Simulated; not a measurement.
# O3LaV, r2SCAN: a self-consistent calculation at fixed positions

Program: an electronic-structure code (development build), plane waves with its own PAW datasets. The cell is strained, with displaced atoms. It was generated, and needn't be a real material.

## Input

Lengths are in Å, energies in eV and positions fractional. Keys for the starting density, mixing and convergence are left out.

```yaml
crystal:
  lattice:
    - [3.937278, 0.04488, -0.175727]
    - [0.04488, 3.936176, -0.040191]
    - [-0.175727, -0.040191, 4.019789]
  atoms:
    - { symbol: O, position: [0.549482, 0.425235, 0.947219] }
    - { symbol: O, position: [0.03196, 0.517615, 0.481772] }
    - { symbol: O, position: [0.471631, 0.966902, 0.511842] }
    - { symbol: La, position: [0.068865, 0.009842, 0.012345] }
    - { symbol: V, position: [0.478378, 0.545945, 0.516967] }
kpoints:
  mp_grid: { grid: [5, 5, 5], shift: [0.5, 0.5, 0.5] }
magnetization:
  spin_polarized: true
scf:
  occupations: { method: fermi_dirac }
hamiltonian:
  pseudopotentials: { kind: paw }
  xc: r2scan
basis:
  ecutwfc: 500
```

## Result

- Free energy: -10893.7258 eV per cell, -2178.7452 eV per atom (its zero depends on the PAW datasets)
- Energy extrapolated to zero smearing: -10893.6889 eV per cell
- Valence electrons: 42
- k-points at the start of the run: 63
- Spin: collinear
- Total spin moment of the cell: about 2.0 μB

Electrons near each atom are the smooth valence density's integral over a sphere (radii in Å: O 0.95, La 1.40, V 1.40). The spheres may overlap, only waves up to 11 Å⁻¹ are summed, and the values aren't ionic charges. The spin moments are the program's own, from other spheres that don't overlap.

| Atom | Electrons | Spin moment, μB |
|---|---|---|
| O 1 | 5.76 | 0.01 |
| O 2 | 5.80 | 0.02 |
| O 3 | 5.89 | 0.00 |
| La 4 | 8.14 | 0.11 |
| V 5 | 14.18 | 1.11 |

Long-wave Fourier components of the smooth valence density, as the integral over the cell of the density times exp(-iG·r), in electrons:

| h k l | d, Å | Re | Im |
|---|---|---|---|
| 0 0 1 | 4.007 | -9.29 | 2.07 |
| 0 1 0 | 3.935 | -8.29 | 1.70 |
| 1 0 0 | 3.925 | -9.31 | -4.14 |
| 1 0 -1 | 2.936 | 8.05 | 5.87 |
| 0 1 -1 | 2.834 | 7.22 | -4.24 |
| 1 1 0 | 2.809 | 7.10 | -2.54 |
| 0 1 1 | 2.782 | 7.74 | -7.23 |
| 1 -1 0 | 2.749 | 4.78 | -0.54 |
| 1 0 1 | 2.689 | 6.28 | -0.66 |
| 1 1 -1 | 2.388 | 5.94 | -1.24 |
| 1 -1 -1 | 2.320 | 5.34 | -8.04 |
| 1 1 1 | 2.222 | 5.34 | 2.63 |
| 1 -1 1 | 2.218 | 5.80 | -4.76 |
| 0 0 2 | 2.004 | 15.4 | 0.72 |

This state isn't known to be the ground state.
